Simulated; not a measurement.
# Bi4Fe4O12, PBE +U: a self-consistent calculation at fixed positions

Program: an electronic-structure code (development build), plane waves with its own PAW datasets. The cell matches entry 1001090 of the Crystallography Open Database, at 1.009 times its volume per atom.

## Input

Lengths are in Å, energies in eV and positions fractional. Keys for the starting density, mixing and convergence are left out.

```yaml
crystal:
  lattice:
    - [0.0, 3.23547432, 9.27181031]
    - [-2.80200501, -1.61773716, 9.27181031]
    - [2.80200501, -1.61773716, 9.27181031]
  atoms:
    - { symbol: Bi, position: [0.0, 0.0, 0.0] }
    - { symbol: Bi, position: [0.5, 0.5, 0.5] }
    - { symbol: Bi, position: [0.25, 0.25, 0.25] }
    - { symbol: Bi, position: [0.75, 0.75, 0.75] }
    - { symbol: Fe, position: [0.1106, 0.1106, 0.1106] }
    - { symbol: Fe, position: [0.6106, 0.6106, 0.6106] }
    - { symbol: Fe, position: [0.3606, 0.3606, 0.3606] }
    - { symbol: Fe, position: [0.8606, 0.8606, 0.8606] }
    - { symbol: O, position: [0.48915, 0.03415, 0.90815] }
    - { symbol: O, position: [0.98915, 0.53415, 0.40815] }
    - { symbol: O, position: [0.40815, 0.98915, 0.53415] }
    - { symbol: O, position: [0.90815, 0.48915, 0.03415] }
    - { symbol: O, position: [0.03415, 0.90815, 0.48915] }
    - { symbol: O, position: [0.53415, 0.40815, 0.98915] }
    - { symbol: O, position: [0.28415, 0.73915, 0.15815] }
    - { symbol: O, position: [0.78415, 0.23915, 0.65815] }
    - { symbol: O, position: [0.23915, 0.65815, 0.78415] }
    - { symbol: O, position: [0.73915, 0.15815, 0.28415] }
    - { symbol: O, position: [0.15815, 0.28415, 0.73915] }
    - { symbol: O, position: [0.65815, 0.78415, 0.23915] }
kpoints:
  mp_grid: { grid: [4, 4, 4], shift: [0.0, 0.0, 0.0] }
magnetization:
  spin_polarized: true
scf:
  occupations: { method: fermi_dirac }
hamiltonian:
  pseudopotentials: { kind: paw }
  xc: pbe
  hubbard:
    projectors: all-electron-ortho-atomic
    sites: [{ species: Fe, l: d, u: 6.08, j: 0.91 }]
basis:
  ecutwfc: 420
```

## Result

- Free energy: -74303.5957 eV per cell, -3715.1798 eV per atom (its zero depends on the PAW datasets)
- Energy extrapolated to zero smearing: -74303.5957 eV per cell
- Valence electrons: 196
- k-points at the start of the run: 36 (the crystal's symmetry wasn't imposed)
- Spin: collinear
- Total spin moment of the cell: about 0.0 μB

Electrons near each atom are the smooth valence density's integral over a sphere (radii in Å: Bi 1.40, Fe 1.40, O 0.95). The spheres may overlap, only waves up to 11 Å⁻¹ are summed, and the values aren't ionic charges. The spin moments are the program's own, from other spheres that don't overlap.

| Atom | Electrons | Spin moment, μB |
|---|---|---|
| Bi 1 | 12.61 | 0.00 |
| Bi 2 | 12.61 | 0.00 |
| Bi 3 | 12.61 | 0.00 |
| Bi 4 | 12.61 | 0.00 |
| Fe 5 | 15.81 | -3.82 |
| Fe 6 | 15.81 | -3.82 |
| Fe 7 | 15.81 | 3.82 |
| Fe 8 | 15.81 | 3.82 |
| O 9 | 5.68 | -0.04 |
| O 10 | 5.68 | -0.04 |
| O 11 | 5.68 | -0.04 |
| O 12 | 5.68 | -0.04 |
| O 13 | 5.68 | -0.04 |
| O 14 | 5.68 | -0.04 |
| O 15 | 5.68 | 0.04 |
| O 16 | 5.68 | 0.04 |
| O 17 | 5.68 | 0.04 |
| O 18 | 5.68 | 0.04 |
| O 19 | 5.68 | 0.04 |
| O 20 | 5.68 | 0.04 |

Long-wave Fourier components of the smooth valence density, as its integral over the cell times exp(-iG·r), in electrons:

| h k l | d, Å | Re | Im |
|---|---|---|---|
| 1 1 2 | 3.980 | -20.7 | -29.9 |
| 1 2 1 | 3.980 | -20.7 | -29.9 |
| 2 1 1 | 3.980 | -20.7 | -29.9 |
| 3 2 3 | 2.826 | 53.4 | 16.4 |
| 3 3 2 | 2.826 | 53.4 | 16.4 |
| 2 3 3 | 2.826 | 53.4 | 16.4 |
| 0 1 -1 | 2.802 | 52.4 | 0.00 |
| 1 0 -1 | 2.802 | 52.4 | 0.00 |
| 1 -1 0 | 2.802 | 52.4 | 0.00 |
| 2 1 3 | 2.398 | -17.0 | 14.4 |
| 2 3 1 | 2.398 | 17.0 | -14.4 |
| 1 2 3 | 2.398 | 17.0 | -14.4 |
| 3 1 2 | 2.398 | 17.0 | -14.4 |
| 3 2 1 | 2.398 | -17.0 | 14.4 |

This state isn't known to be the ground state.
